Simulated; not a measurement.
# Er2N2, PBE: a self-consistent calculation at fixed positions

Program: an electronic-structure code (development build), plane waves with its own PAW datasets. The cell is disordered. It was generated, and needn't be a real material.

## Input

Lengths are in Å, energies in eV and positions fractional. Keys for the starting density, mixing and convergence are left out.

```yaml
crystal:
  lattice:
    - [3.838762, 0.340451, -0.355012]
    - [0.37635, 4.209266, -0.859023]
    - [-0.034488, -0.2699, 4.017932]
  atoms:
    - { symbol: Er, position: [0.034235, 0.490973, 0.970567] }
    - { symbol: Er, position: [0.421165, 0.839019, 0.600164] }
    - { symbol: "N", position: [0.619646, 0.289084, 0.540409] }
    - { symbol: "N", position: [0.814058, 0.05016, 0.055857] }
kpoints:
  mp_grid: { grid: [5, 5, 5], shift: [0.5, 0.5, 0.0] }
magnetization:
  spin_polarized: false
scf:
  occupations: { method: fermi_dirac }
  lower_state_search: "off"
hamiltonian:
  pseudopotentials: { kind: paw }
  xc: pbe
basis:
  ecutwfc: 420
```

## Result

- Free energy: -24940.0977 eV per cell, -6235.0244 eV per atom (its zero depends on the PAW datasets)
- Energy extrapolated to zero smearing: -24939.6485 eV per cell
- Valence electrons: 54
- k-points at the start of the run: 63
- Spin: not polarised

Electrons near each atom are the smooth valence density's integral over a sphere (radii in Å: Er 1.40, N 1.02). The spheres may overlap, only waves up to 11 Å⁻¹ are summed, and the values aren't ionic charges.

| Atom | Electrons |
|---|---|
| Er 1 | 20.24 |
| Er 2 | 20.27 |
| N 3 | 4.64 |
| N 4 | 4.61 |

Long-wave Fourier components of the smooth valence density, as its integral over the cell times exp(-iG·r), in electrons:

| h k l | d, Å | Re | Im |
|---|---|---|---|
| 0 1 0 | 4.098 | -5.10 | 8.28 |
| 0 0 1 | 3.877 | 2.82 | 12.6 |
| 1 0 0 | 3.793 | 0.25 | -4.99 |
| 0 1 -1 | 3.253 | -10.4 | -9.48 |
| 1 1 0 | 3.054 | -10.3 | -7.89 |
| 1 0 -1 | 2.794 | 22.0 | 8.90 |
| 1 1 -1 | 2.729 | -21.2 | 16.7 |
| 1 0 1 | 2.635 | 30.1 | -2.53 |
| 1 -1 0 | 2.574 | -25.0 | 10.3 |
| 0 1 1 | 2.519 | -20.7 | -7.10 |
| 1 -1 1 | 2.271 | -4.12 | -5.68 |
| 1 1 1 | 2.165 | -4.28 | 8.82 |
| 0 2 0 | 2.049 | 5.74 | 10.5 |
| 1 -1 -1 | 2.037 | 0.99 | 9.94 |

This state isn't known to be the ground state.
